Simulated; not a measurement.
# ReO6YGd2, PBE: a self-consistent calculation at fixed positions

Program: an electronic-structure code (development build), plane waves with its own PAW datasets. The cell is disordered. It was generated, and needn't be a real material.

## Input

Lengths are in Å, energies in eV and positions fractional. Keys for the starting density, mixing and convergence are left out.

```yaml
crystal:
  lattice:
    - [5.939449, -0.639598, -0.424102]
    - [-0.792773, 5.115426, -0.478877]
    - [-0.7849, 0.527749, 4.961721]
  atoms:
    - { symbol: Re, position: [0.328525, 0.097974, 0.805974] }
    - { symbol: O, position: [0.845289, 0.90481, 0.435063] }
    - { symbol: O, position: [0.037977, 0.670751, 0.695132] }
    - { symbol: O, position: [0.208631, 0.463877, 0.837423] }
    - { symbol: O, position: [0.88422, 0.344117, 0.064745] }
    - { symbol: O, position: [0.562777, 0.721529, 0.351867] }
    - { symbol: O, position: [0.317829, 0.438384, 0.513538] }
    - { symbol: "Y", position: [0.167401, 0.802157, 0.271464] }
    - { symbol: Gd, position: [0.656491, 0.280979, 0.427625] }
    - { symbol: Gd, position: [0.633211, 0.704743, 0.885551] }
kpoints:
  mp_grid: { grid: [3, 4, 4], shift: [0.0, 0.5, 0.0] }
magnetization:
  spin_polarized: false
scf:
  occupations: { method: fermi_dirac }
  lower_state_search: "off"
hamiltonian:
  pseudopotentials: { kind: paw }
  xc: pbe
basis:
  ecutwfc: 420
```

## Result

- Free energy: -36764.9844 eV per cell, -3676.4984 eV per atom (its zero depends on the PAW datasets)
- Energy extrapolated to zero smearing: -36764.1829 eV per cell
- Valence electrons: 98
- k-points at the start of the run: 24
- Spin: not polarised

Electrons near each atom are the smooth valence density's integral over a sphere (radii in Å: Re 1.40, O 0.95, Y 1.40, Gd 1.40). The spheres may overlap, only waves up to 11 Å⁻¹ are summed, and the values aren't ionic charges.

| Atom | Electrons |
|---|---|
| Re 1 | 13.41 |
| O 2 | 5.50 |
| O 3 | 5.46 |
| O 4 | 5.46 |
| O 5 | 5.43 |
| O 6 | 5.54 |
| O 7 | 5.52 |
| Y 8 | 8.86 |
| Gd 9 | 15.82 |
| Gd 10 | 15.86 |

Long-wave Fourier components of the smooth valence density, as its integral over the cell times exp(-iG·r), in electrons:

| h k l | d, Å | Re | Im |
|---|---|---|---|
| 1 0 0 | 5.639 | -13.4 | 3.92 |
| 0 1 0 | 5.032 | -6.87 | 5.54 |
| 0 0 1 | 4.908 | -6.55 | 7.71 |
| 1 -1 0 | 4.326 | 1.58 | -7.50 |
| 1 0 -1 | 4.222 | -8.98 | 0.03 |
| 0 1 -1 | 3.557 | 0.50 | 9.21 |
| 1 -1 -1 | 3.535 | 3.34 | -4.70 |
| 0 1 1 | 3.472 | -2.40 | 4.92 |
| 1 1 0 | 3.362 | -1.41 | 0.23 |
| 1 0 1 | 3.337 | 12.8 | -6.77 |
| 1 -1 1 | 3.017 | 3.86 | 15.1 |
| 1 1 -1 | 3.000 | -17.0 | 0.97 |
| 2 0 0 | 2.819 | -12.0 | -12.4 |
| 2 -1 0 | 2.771 | -15.4 | 0.17 |

This state isn't known to be the ground state.
